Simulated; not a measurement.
# Lu2I2O2, PBE: a self-consistent calculation at fixed positions

Program: an electronic-structure code (development build), plane waves with its own PAW datasets. The cell is strained, with displaced atoms. It was generated, and needn't be a real material.

## Input

Lengths are in Å, energies in eV and positions fractional. Keys for the starting density, mixing and convergence are left out.

```yaml
crystal:
  lattice:
    - [3.680858, -0.029812, -0.103044]
    - [-0.029812, 3.758034, 0.097525]
    - [-0.2454, 0.232255, 9.068045]
  atoms:
    - { symbol: Lu, position: [0.719252, 0.732359, 0.383451] }
    - { symbol: Lu, position: [0.255001, 0.254768, 0.60954] }
    - { symbol: I, position: [0.249106, 0.269031, 0.172748] }
    - { symbol: I, position: [0.759695, 0.680411, 0.818826] }
    - { symbol: O, position: [0.785126, 0.2373, 0.488224] }
    - { symbol: O, position: [0.222023, 0.743242, 0.481526] }
kpoints:
  mp_grid: { grid: [5, 5, 2], shift: [0.0, 0.0, 0.0] }
magnetization:
  spin_polarized: false
scf:
  occupations: { method: fermi_dirac }
  lower_state_search: "off"
hamiltonian:
  pseudopotentials: { kind: paw }
  xc: pbe
basis:
  ecutwfc: 420
```

## Result

- Free energy: -45634.9971 eV per cell, -7605.8328 eV per atom (its zero depends on the PAW datasets)
- Energy extrapolated to zero smearing: -45634.9971 eV per cell
- Valence electrons: 96
- k-points at the start of the run: 26
- Spin: not polarised

Electrons near each atom are the smooth valence density's integral over a sphere (radii in Å: Lu 1.40, I 1.40, O 0.95). The spheres may overlap, only waves up to 11 Å⁻¹ are summed, and the values aren't ionic charges.

| Atom | Electrons |
|---|---|
| Lu 1 | 23.45 |
| Lu 2 | 23.23 |
| I 3 | 15.19 |
| I 4 | 15.18 |
| O 5 | 5.88 |
| O 6 | 5.89 |

Long-wave Fourier components of the smooth valence density, as its integral over the cell times exp(-iG·r), in electrons:

| h k l | d, Å | Re | Im |
|---|---|---|---|
| 0 0 1 | 9.049 | -33.4 | -1.58 |
| 0 0 2 | 4.524 | 0.66 | 1.44 |
| 0 1 0 | 3.754 | -9.05 | -1.14 |
| 1 0 0 | 3.676 | -1.53 | -0.41 |
| 0 1 1 | 3.532 | 4.00 | -2.58 |
| 1 0 -1 | 3.473 | -1.82 | -2.19 |
| 0 1 -1 | 3.407 | -5.80 | 1.78 |
| 1 0 1 | 3.343 | 4.89 | 2.59 |
| 0 0 3 | 3.016 | -10.3 | -2.98 |
| 0 1 2 | 2.964 | -45.9 | -5.43 |
| 1 0 -2 | 2.932 | 49.5 | -0.32 |
| 0 1 -2 | 2.819 | 50.7 | 1.69 |
| 1 0 2 | 2.780 | -45.9 | -4.14 |
| 1 -1 0 | 2.645 | 40.4 | -1.19 |

This state isn't known to be the ground state.
